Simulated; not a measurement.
# F3KMn, PBEsol +U: a self-consistent calculation at fixed positions

Program: an electronic-structure code (development build), plane waves with its own PAW datasets. The cell is strained, with displaced atoms. It was generated, and needn't be a real material.

## Input

Lengths are in Å, energies in eV and positions fractional. Keys for the starting density, mixing and convergence are left out.

```yaml
crystal:
  lattice:
    - [4.32261, 0.009091, -0.068519]
    - [0.009091, 4.26246, -0.041481]
    - [-0.068519, -0.041481, 4.232215]
  atoms:
    - { symbol: F, position: [0.496227, 0.987736, 0.996848] }
    - { symbol: F, position: [0.000569, 0.494, 9.9e-05] }
    - { symbol: F, position: [0.009121, 0.998447, 0.494555] }
    - { symbol: K, position: [0.495375, 0.503189, 0.514771] }
    - { symbol: Mn, position: [0.0029, 0.996374, 0.990819], spin: 4.5 }
kpoints:
  mp_grid: { grid: [4, 4, 4], shift: [0.0, 0.0, 0.0] }
magnetization:
  spin_polarized: true
scf:
  occupations: { method: tetrahedron }
hamiltonian:
  pseudopotentials: { kind: paw }
  xc: pbesol
  hubbard:
    projectors: all-electron-ortho-atomic
    sites: [{ species: Mn, l: d, u_eff: 2.36 }]
    double_counting: amf
basis:
  ecutwfc: 420
```

## Result

- Free energy: -7790.1313 eV per cell, -1558.0263 eV per atom (its zero depends on the PAW datasets)
- Valence electrons: 45
- k-points at the start of the run: 36
- Spin: collinear
- Total spin moment of the cell: about 5.0 μB

Electrons near each atom are the smooth valence density's integral over a sphere (radii in Å: F 0.96, K 1.40, Mn 1.40). The spheres may overlap, only waves up to 11 Å⁻¹ are summed, and the values aren't ionic charges. The spin moments are the program's own, from other spheres that don't overlap.

| Atom | Electrons | Spin moment, μB |
|---|---|---|
| F 1 | 6.68 | 0.07 |
| F 2 | 6.69 | 0.07 |
| F 3 | 6.69 | 0.07 |
| K 4 | 7.80 | 0.00 |
| Mn 5 | 14.09 | 4.16 |

Eigenvalues of the Hubbard occupation matrices (spin up; spin down):

- Mn 5 3d: 0.99 0.99 1.00 1.00 1.00; 0.03 0.04 0.04 0.08 0.09

Long-wave Fourier components of the smooth valence density, as its integral over the cell times exp(-iG·r), in electrons:

| h k l | d, Å | Re | Im |
|---|---|---|---|
| 1 0 0 | 4.321 | 11.9 | -0.95 |
| 0 1 0 | 4.262 | 11.9 | 0.72 |
| 0 0 1 | 4.230 | 11.9 | 1.20 |
| 1 0 -1 | 3.072 | 9.95 | 0.31 |
| 1 1 0 | 3.040 | 9.95 | -0.92 |
| 0 1 -1 | 3.032 | 9.89 | 0.25 |
| 1 -1 0 | 3.029 | 9.88 | -0.02 |
| 1 0 1 | 2.975 | 9.76 | -0.05 |
| 0 1 1 | 2.974 | 9.69 | 0.35 |
| 1 1 -1 | 2.512 | -9.66 | -1.09 |
| 1 -1 -1 | 2.473 | -9.50 | -0.44 |
| 1 -1 1 | 2.453 | -9.43 | 0.85 |
| 1 1 1 | 2.427 | -9.30 | 0.22 |
| 2 0 0 | 2.160 | 24.5 | -0.42 |

This state isn't known to be the ground state.
